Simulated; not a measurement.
# YNaSe2, r2SCAN: a self-consistent calculation at fixed positions

Program: an electronic-structure code (development build), plane waves with its own PAW datasets. The cell is a known structure type with other elements put in, at an estimated volume. It was generated, and needn't be a real material.

## Input

Lengths are in Å, energies in eV and positions fractional. Keys for the starting density, mixing and convergence are left out.

```yaml
crystal:
  lattice:
    - [4.145221, 0.0, 0.0]
    - [-2.07261, 3.58987, 0.0]
    - [-2.07261, 1.196623, 6.931375]
  atoms:
    - { symbol: "Y", position: [0.5, 0.5, 0.5] }
    - { symbol: Na, position: [0.0, 0.0, 0.0] }
    - { symbol: Se, position: [0.2426, 0.7574, 0.7278] }
    - { symbol: Se, position: [0.7574, 0.2426, 0.2722] }
kpoints:
  mp_grid: { grid: [5, 5, 3], shift: [0.5, 0.5, 0.5] }
magnetization:
  spin_polarized: false
scf:
  occupations: { method: fermi_dirac, width: 0.0544 }
  lower_state_search: "off"
hamiltonian:
  pseudopotentials: { kind: paw }
  xc: r2scan
basis:
  ecutwfc: 500
```

## Result

- Free energy: -16312.5933 eV per cell, -4078.1483 eV per atom (its zero depends on the PAW datasets)
- Energy extrapolated to zero smearing: -16312.5933 eV per cell
- Valence electrons: 52
- k-points at the start of the run: 24
- Spin: not polarised

Electrons near each atom are the smooth valence density's integral over a sphere (radii in Å: Y 1.40, Na 1.40, Se 1.40). The spheres may overlap, only waves up to 11 Å⁻¹ are summed, and the values aren't ionic charges.

| Atom | Electrons |
|---|---|
| Y 1 | 8.76 |
| Na 2 | 8.23 |
| Se 3 | 15.16 |
| Se 4 | 15.16 |

Long-wave Fourier components of the smooth valence density, as its integral over the cell times exp(-iG·r), in electrons:

| h k l | d, Å | Re | Im |
|---|---|---|---|
| 0 0 1 | 6.931 | -5.01 | 0.00 |
| 0 1 0 | 3.538 | 2.07 | 0.00 |
| 1 0 0 | 3.538 | 2.07 | 0.00 |
| 1 -1 -1 | 3.538 | 2.07 | 0.00 |
| 0 0 2 | 3.466 | -9.94 | 0.00 |
| 0 1 1 | 3.393 | -10.7 | 0.00 |
| 1 0 -1 | 3.393 | -10.7 | 0.00 |
| 1 -1 0 | 3.393 | -10.7 | 0.00 |
| 0 1 -1 | 2.954 | 33.0 | 0.00 |
| 1 0 1 | 2.954 | 33.0 | 0.00 |
| 1 -1 -2 | 2.954 | 33.0 | 0.00 |
| 1 -1 1 | 2.717 | 6.49 | 0.00 |
| 0 1 2 | 2.717 | 6.49 | 0.00 |
| 1 0 -2 | 2.717 | 6.49 | 0.00 |

This state isn't known to be the ground state.
